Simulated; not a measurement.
# Co2Nb2O8, PBE +U: a self-consistent calculation at fixed positions

Program: an electronic-structure code (development build), plane waves with its own PAW datasets. The cell matches entry 2002264 of the Crystallography Open Database, at 0.999 times its volume per atom.

## Input

Lengths are in Å, energies in eV and positions fractional. Keys for the starting density, mixing and convergence are left out.

```yaml
crystal:
  lattice:
    - [6.06243669, 1.87386224, 0.0]
    - [6.06243669, -1.87386224, 0.0]
    - [1.96836008, 0.0, -6.20506815]
  atoms:
    - { symbol: Co, position: [0.1947, 0.1947, 0.1998], spin: 3.0 }
    - { symbol: Co, position: [0.8053, 0.8053, 0.8002], spin: 3.0 }
    - { symbol: Nb, position: [0.1026, 0.1026, 0.7678], spin: 1.0 }
    - { symbol: Nb, position: [0.8974, 0.8974, 0.2322], spin: 1.0 }
    - { symbol: O, position: [0.263, 0.263, 0.857] }
    - { symbol: O, position: [0.737, 0.737, 0.143] }
    - { symbol: O, position: [0.36, 0.36, 0.202] }
    - { symbol: O, position: [0.64, 0.64, 0.798] }
    - { symbol: O, position: [0.059, 0.059, 0.133] }
    - { symbol: O, position: [0.941, 0.941, 0.867] }
    - { symbol: O, position: [0.137, 0.137, 0.488] }
    - { symbol: O, position: [0.863, 0.863, 0.512] }
kpoints:
  mp_grid: { grid: [5, 5, 3], shift: [0.0, 0.0, 0.0] }
magnetization:
  spin_polarized: true
scf:
  occupations: { method: cold, width: 0.1156 }
hamiltonian:
  pseudopotentials: { kind: paw }
  xc: pbe
  hubbard:
    projectors: atomic
    sites:
      - { species: Co, l: d, u_eff: 5.19 }
      - { species: Nb, l: d, u_eff: 3.96 }
basis:
  ecutwfc: 420
```

## Result

- Free energy: -23883.6633 eV per cell, -1990.3053 eV per atom (its zero depends on the PAW datasets)
- Energy extrapolated to zero smearing: -23883.6633 eV per cell
- Valence electrons: 108
- k-points at the start of the run: 38 (the crystal's symmetry wasn't imposed)
- Spin: collinear, with every site's spin moment under 0.01 μB

Electrons near each atom are the smooth valence density's integral over a sphere (radii in Å: Co 1.39, Nb 1.40, O 0.95). The spheres may overlap, only waves up to 11 Å⁻¹ are summed, and the values aren't ionic charges.

| Atom | Electrons |
|---|---|
| Co 1 | 17.71 |
| Co 2 | 17.71 |
| Nb 3 | 12.52 |
| Nb 4 | 12.52 |
| O 5 | 5.67 |
| O 6 | 5.67 |
| O 7 | 5.82 |
| O 8 | 5.82 |
| O 9 | 5.80 |
| O 10 | 5.80 |
| O 11 | 5.85 |
| O 12 | 5.85 |

Long-wave Fourier components of the smooth valence density, as its integral over the cell times exp(-iG·r), in electrons:

| h k l | d, Å | Re | Im |
|---|---|---|---|
| 0 0 1 | 6.205 | 18.7 | 0.00 |
| 1 1 0 | 5.779 | -24.3 | 0.00 |
| 1 1 1 | 5.060 | -3.63 | 0.00 |
| 1 1 -1 | 3.707 | -7.37 | 0.00 |
| 0 1 0 | 3.565 | 30.0 | 0.00 |
| 1 0 0 | 3.565 | 30.0 | 0.00 |
| 0 1 1 | 3.224 | -15.6 | 0.00 |
| 1 0 1 | 3.224 | -15.6 | 0.00 |
| 1 1 2 | 3.161 | 5.56 | 0.00 |
| 0 0 2 | 3.103 | -35.2 | 0.00 |
| 2 2 1 | 2.988 | 34.8 | 0.00 |
| 0 1 -1 | 2.974 | 18.1 | 0.00 |
| 1 0 -1 | 2.974 | 18.1 | 0.00 |
| 2 2 0 | 2.889 | -14.0 | 0.00 |

This state isn't known to be the ground state.
